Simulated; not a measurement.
# K2La2Sc2O8, PBE: a self-consistent calculation at fixed positions

Program: an electronic-structure code (development build), plane waves with its own PAW datasets. The cell is a known structure type with other elements put in, at an estimated volume. It was generated, and needn't be a real material.

## Input

Lengths are in Å, energies in eV and positions fractional. Keys for the starting density, mixing and convergence are left out.

```yaml
crystal:
  lattice:
    - [3.935294, 0.0, 0.0]
    - [0.0, 3.935294, 0.0]
    - [0.0, 0.0, 13.798192]
  atoms:
    - { symbol: K, position: [0.25, 0.25, 0.595] }
    - { symbol: K, position: [0.75, 0.75, 0.405] }
    - { symbol: La, position: [0.25, 0.25, 0.89446] }
    - { symbol: La, position: [0.75, 0.75, 0.10554] }
    - { symbol: Sc, position: [0.75, 0.75, 0.74203] }
    - { symbol: Sc, position: [0.25, 0.25, 0.25797] }
    - { symbol: O, position: [0.75, 0.25, 0.7723] }
    - { symbol: O, position: [0.25, 0.75, 0.7723] }
    - { symbol: O, position: [0.25, 0.75, 0.2277] }
    - { symbol: O, position: [0.75, 0.25, 0.2277] }
    - { symbol: O, position: [0.25, 0.25, 0.3897] }
    - { symbol: O, position: [0.75, 0.75, 0.6103] }
    - { symbol: O, position: [0.25, 0.25, 0.0681] }
    - { symbol: O, position: [0.75, 0.75, 0.9319] }
kpoints:
  mp_grid: { grid: [5, 5, 2], shift: [0.0, 0.0, 0.0] }
magnetization:
  spin_polarized: false
scf:
  occupations: { method: methfessel_paxton, width: 0.0216 }
  lower_state_search: "off"
hamiltonian:
  pseudopotentials: { kind: paw }
  xc: pbe
basis:
  ecutwfc: 420
```

## Result

- Free energy: -24403.5083 eV per cell, -1743.1077 eV per atom (its zero depends on the PAW datasets)
- Energy extrapolated to zero smearing: -24403.5080 eV per cell
- Valence electrons: 110
- k-points at the start of the run: 12
- Spin: not polarised

Electrons near each atom are the smooth valence density's integral over a sphere (radii in Å: K 1.40, La 1.40, Sc 1.40, O 0.95). The spheres may overlap, only waves up to 11 Å⁻¹ are summed, and the values aren't ionic charges.

| Atom | Electrons |
|---|---|
| K 1 | 7.87 |
| K 2 | 7.87 |
| La 3 | 8.16 |
| La 4 | 8.16 |
| Sc 5 | 10.82 |
| Sc 6 | 10.82 |
| O 7 | 5.69 |
| O 8 | 5.69 |
| O 9 | 5.69 |
| O 10 | 5.69 |
| O 11 | 5.62 |
| O 12 | 5.62 |
| O 13 | 5.56 |
| O 14 | 5.56 |

Long-wave Fourier components of the smooth valence density, as its integral over the cell times exp(-iG·r), in electrons:

| h k l | d, Å | Re | Im |
|---|---|---|---|
| 0 0 1 | 13.798 | 5.87 | 0.00 |
| 0 0 2 | 6.899 | -21.7 | 0.00 |
| 0 0 3 | 4.599 | -0.55 | 0.00 |
| 0 1 1 | 3.784 | -12.1 | 0.00 |
| 0 1 -1 | 3.784 | 12.1 | 0.00 |
| 1 0 1 | 3.784 | -12.1 | 0.00 |
| 1 0 -1 | 3.784 | 12.1 | 0.00 |
| 0 0 4 | 3.450 | 2.83 | 0.00 |
| 0 1 2 | 3.418 | 2.73 | 0.00 |
| 0 1 -2 | 3.418 | -2.73 | 0.00 |
| 1 0 2 | 3.418 | 2.73 | 0.00 |
| 1 0 -2 | 3.418 | -2.73 | 0.00 |
| 0 1 3 | 2.990 | 13.2 | 0.00 |
| 0 1 -3 | 2.990 | -13.2 | 0.00 |

This state isn't known to be the ground state.
